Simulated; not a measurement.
# Er4P12, r2SCAN +U: a self-consistent calculation at fixed positions

Program: an electronic-structure code (development build), plane waves with its own PAW datasets. The cell is a known structure type with other elements put in, at an estimated volume. It was generated, and needn't be a real material.

## Input

Lengths are in Å, energies in eV and positions fractional. Keys for the starting density, mixing and convergence are left out.

```yaml
crystal:
  lattice:
    - [7.024289, 0.0, 0.0]
    - [0.0, 7.570413, 0.0]
    - [0.0, 0.0, 4.84245]
  atoms:
    - { symbol: Er, position: [0.3677, 0.25, 0.0608] }
    - { symbol: Er, position: [0.1323, 0.75, 0.5608] }
    - { symbol: Er, position: [0.8677, 0.25, 0.4392] }
    - { symbol: Er, position: [0.6323, 0.75, 0.9392] }
    - { symbol: P, position: [0.5228, 0.25, 0.5875] }
    - { symbol: P, position: [0.9772, 0.75, 0.0875] }
    - { symbol: P, position: [0.0228, 0.25, 0.9125] }
    - { symbol: P, position: [0.4772, 0.75, 0.4125] }
    - { symbol: P, position: [0.1638, 0.0639, 0.3781] }
    - { symbol: P, position: [0.3362, 0.9361, 0.8781] }
    - { symbol: P, position: [0.6638, 0.4361, 0.1219] }
    - { symbol: P, position: [0.8362, 0.5639, 0.6219] }
    - { symbol: P, position: [0.8362, 0.9361, 0.6219] }
    - { symbol: P, position: [0.6638, 0.0639, 0.1219] }
    - { symbol: P, position: [0.3362, 0.5639, 0.8781] }
    - { symbol: P, position: [0.1638, 0.4361, 0.3781] }
kpoints:
  mp_grid: { grid: [3, 3, 4], shift: [0.0, 0.5, 0.0] }
magnetization:
  spin_polarized: false
scf:
  occupations: { method: cold, width: 0.017 }
hamiltonian:
  pseudopotentials: { kind: paw }
  xc: r2scan
  hubbard:
    projectors: all-electron-ortho-atomic
    sites: [{ species: Er, l: f, u_eff: 4.72 }]
basis:
  ecutwfc: 500
```

## Result

- Free energy: -57483.1815 eV per cell, -3592.6988 eV per atom (its zero depends on the PAW datasets)
- Energy extrapolated to zero smearing: -57483.1812 eV per cell
- Valence electrons: 148
- k-points at the start of the run: 19 (the crystal's symmetry wasn't imposed)
- Spin: not polarised

Electrons near each atom are the smooth valence density's integral over a sphere (radii in Å: Er 1.40, P 1.39). The spheres may overlap, only waves up to 11 Å⁻¹ are summed, and the values aren't ionic charges.

| Atom | Electrons |
|---|---|
| Er 1 | 20.84 |
| Er 2 | 20.84 |
| Er 3 | 20.84 |
| Er 4 | 20.84 |
| P 5 | 4.45 |
| P 6 | 4.45 |
| P 7 | 4.45 |
| P 8 | 4.45 |
| P 9 | 4.53 |
| P 10 | 4.53 |
| P 11 | 4.53 |
| P 12 | 4.53 |
| P 13 | 4.53 |
| P 14 | 4.53 |
| P 15 | 4.53 |
| P 16 | 4.53 |

Eigenvalues of the Hubbard occupation matrices (for one spin):

- Er 1 4f: 0.01 0.92 0.93 0.95 0.98 0.99 0.99
- Er 2 4f: 0.01 0.92 0.93 0.95 0.98 0.99 0.99
- Er 3 4f: 0.01 0.92 0.93 0.95 0.98 0.99 0.99
- Er 4 4f: 0.01 0.92 0.93 0.95 0.98 0.99 0.99

Long-wave Fourier components of the smooth valence density, as its integral over the cell times exp(-iG·r), in electrons:

| h k l | d, Å | Re | Im |
|---|---|---|---|
| 0 1 1 | 4.079 | -25.9 | 0.00 |
| 0 1 -1 | 4.079 | 25.9 | 0.00 |
| 1 0 1 | 3.987 | -41.6 | 0.00 |
| 1 0 -1 | 3.987 | -41.6 | 0.00 |
| 0 2 0 | 3.785 | -62.8 | 0.00 |
| 1 1 1 | 3.528 | -40.8 | 0.00 |
| 1 1 -1 | 3.528 | -40.8 | 0.00 |
| 1 -1 1 | 3.528 | 40.9 | 0.00 |
| 1 -1 -1 | 3.528 | 40.9 | 0.00 |
| 2 0 0 | 3.512 | -5.65 | 0.00 |
| 2 1 0 | 3.186 | 52.9 | 0.00 |
| 2 -1 0 | 3.186 | -52.9 | 0.00 |
| 2 0 1 | 2.843 | 14.3 | 0.00 |
| 2 0 -1 | 2.843 | -14.3 | 0.00 |

This state isn't known to be the ground state.
